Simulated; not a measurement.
# Fe2O6La2, r2SCAN +U: a self-consistent calculation at fixed positions

Program: an electronic-structure code (development build), plane waves with its own PAW datasets. The cell matches entry 1542144 of the Crystallography Open Database, at 0.980 times its volume per atom.

## Input

Lengths are in Å, energies in eV and positions fractional. Keys for the starting density, mixing and convergence are left out.

```yaml
crystal:
  lattice:
    - [3.86404986, 0.0, 0.0]
    - [0.0, 7.72809973, 0.0]
    - [0.0, 0.0, 3.86404986]
  atoms:
    - { symbol: Fe, position: [0.5, 0.25, 0.5], spin: 4.0 }
    - { symbol: Fe, position: [0.5, 0.75, 0.5], spin: -4.0 }
    - { symbol: O, position: [0.5, 0.25, 0.0], spin: 0.0 }
    - { symbol: O, position: [0.5, 0.75, 0.0], spin: 0.0 }
    - { symbol: O, position: [0.0, 0.25, 0.5], spin: 0.0 }
    - { symbol: O, position: [0.0, 0.75, 0.5], spin: 0.0 }
    - { symbol: O, position: [0.5, 0.0, 0.5], spin: 0.0 }
    - { symbol: O, position: [0.5, 0.5, 0.5], spin: 0.0 }
    - { symbol: La, position: [0.0, 0.0, 0.0], spin: 0.0 }
    - { symbol: La, position: [0.0, 0.5, 0.0], spin: 0.0 }
kpoints:
  mp_grid: { grid: [5, 3, 5], shift: [0.5, 0.5, 0.5] }
magnetization:
  spin_polarized: true
scf:
  occupations: { method: fermi_dirac }
hamiltonian:
  pseudopotentials: { kind: paw }
  xc: r2scan
  hubbard:
    projectors: all-electron-ortho-atomic
    sites: [{ species: Fe, l: d, u_eff: 2.78 }]
basis:
  ecutwfc: 500
```

## Result

- Free energy: -24921.5860 eV per cell, -2492.1586 eV per atom (its zero depends on the PAW datasets)
- Energy extrapolated to zero smearing: -24921.5818 eV per cell
- Valence electrons: 90
- k-points at the start of the run: 12
- Spin: collinear
- Total spin moment of the cell: about 0.0 μB

Electrons near each atom are the smooth valence density's integral over a sphere (radii in Å: Fe 1.40, O 0.95, La 1.40). The spheres may overlap, only waves up to 11 Å⁻¹ are summed, and the values aren't ionic charges. The spin moments are the program's own, from other spheres that don't overlap.

| Atom | Electrons | Spin moment, μB |
|---|---|---|
| Fe 1 | 16.56 | 3.93 |
| Fe 2 | 16.56 | -3.93 |
| O 3 | 5.81 | 0.19 |
| O 4 | 5.81 | -0.19 |
| O 5 | 5.81 | 0.19 |
| O 6 | 5.81 | -0.19 |
| O 7 | 5.80 | 0.00 |
| O 8 | 5.80 | 0.00 |
| La 9 | 8.06 | 0.00 |
| La 10 | 8.06 | 0.00 |

Long-wave Fourier components of the smooth valence density, as the integral over the cell of the density times exp(-iG·r), in electrons:

| h k l | d, Å | Re | Im |
|---|---|---|---|
| 0 2 0 | 3.864 | -24.1 | 0.00 |
| 0 0 1 | 3.864 | -24.1 | 0.00 |
| 1 0 0 | 3.864 | -24.1 | 0.00 |
| 0 2 1 | 2.732 | 19.3 | 0.00 |
| 0 2 -1 | 2.732 | 19.3 | 0.00 |
| 1 2 0 | 2.732 | 19.3 | 0.00 |
| 1 -2 0 | 2.732 | 19.3 | 0.00 |
| 1 0 1 | 2.732 | 19.3 | 0.00 |
| 1 0 -1 | 2.732 | 19.3 | 0.00 |
| 1 2 1 | 2.231 | 6.96 | 0.00 |
| 1 2 -1 | 2.231 | 6.96 | 0.00 |
| 1 -2 1 | 2.231 | 6.96 | 0.00 |
| 1 -2 -1 | 2.231 | 6.96 | 0.00 |
| 0 4 0 | 1.932 | 36.0 | 0.00 |

This state isn't known to be the ground state.
